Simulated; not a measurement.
# Cs2YCl5Na, a composed functional: a self-consistent calculation at fixed positions

Program: an electronic-structure code (development build), plane waves with its own PAW datasets. The cell is a crystal's, with a point defect. It was generated, and needn't be a real material.

## Input

Lengths are in Å, energies in eV and positions fractional. Keys for the starting density, mixing and convergence are left out.

```yaml
crystal:
  lattice:
    - [0.067623, 5.484715, 5.572342]
    - [5.502056, 0.068147, 5.571818]
    - [5.580012, 5.562147, -0.00981]
  atoms:
    - { symbol: Cs, position: [0.257922, 0.242809, 0.259157] }
    - { symbol: Cs, position: [0.739572, 0.763481, 0.743215] }
    - { symbol: "Y", position: [0.008479, 0.009383, 0.97515] }
    - { symbol: Cl, position: [0.765716, 0.280329, 0.205801] }
    - { symbol: Cl, position: [0.206542, 0.752164, 0.260861] }
    - { symbol: Cl, position: [0.259376, 0.761574, 0.754284] }
    - { symbol: Cl, position: [0.739048, 0.232257, 0.780804] }
    - { symbol: Cl, position: [0.759018, 0.749454, 0.242104] }
    - { symbol: Na, position: [0.497583, 0.501886, 0.497104] }
kpoints:
  mp_grid: { grid: [3, 3, 3], shift: [0.0, 0.5, 0.5] }
magnetization:
  spin_polarized: false
scf:
  occupations: { method: fermi_dirac }
  lower_state_search: "off"
hamiltonian:
  pseudopotentials: { kind: paw }
  xc: { exchange: { pbe: 0.17, rpbe: 0.83 }, correlation: pbesol }
total_charge: 2
basis:
  ecutwfc: 420
```

## Result

- Free energy: -22181.4206 eV per cell, -2464.6023 eV per atom (its zero depends on the PAW datasets)
- Energy extrapolated to zero smearing: -22181.2844 eV per cell
- Valence electrons: 71
- k-points at the start of the run: 14
- Spin: not polarised

Electrons near each atom are the smooth valence density's integral over a sphere (radii in Å: Cs 1.40, Y 1.40, Cl 1.28, Na 1.40). The spheres may overlap, only waves up to 11 Å⁻¹ are summed, and the values aren't ionic charges.

| Atom | Electrons |
|---|---|
| Cs 1 | 6.65 |
| Cs 2 | 6.65 |
| Y 3 | 8.66 |
| Cl 4 | 6.11 |
| Cl 5 | 6.12 |
| Cl 6 | 6.17 |
| Cl 7 | 6.17 |
| Cl 8 | 6.07 |
| Na 9 | 8.14 |

Long-wave Fourier components of the smooth valence density, as its integral over the cell times exp(-iG·r), in electrons:

| h k l | d, Å | Re | Im |
|---|---|---|---|
| 0 0 1 | 6.443 | 2.77 | -4.93 |
| 1 1 1 | 6.428 | 3.35 | 6.53 |
| 1 0 0 | 6.322 | 1.62 | 5.85 |
| 0 1 0 | 6.321 | 1.47 | 5.96 |
| 1 1 0 | 5.577 | 20.6 | -0.25 |
| 0 1 1 | 5.506 | 9.13 | 0.61 |
| 1 0 1 | 5.488 | 9.27 | 1.13 |
| 1 1 2 | 3.939 | 8.87 | 1.60 |
| 1 0 -1 | 3.922 | 18.2 | 4.00 |
| 0 1 -1 | 3.915 | 17.9 | -5.50 |
| 1 2 1 | 3.914 | 18.5 | 3.07 |
| 2 1 1 | 3.908 | 18.6 | -3.44 |
| 1 -1 0 | 3.836 | 8.63 | -1.39 |
| 1 1 -1 | 3.366 | 0.78 | -6.08 |

This state isn't known to be the ground state.
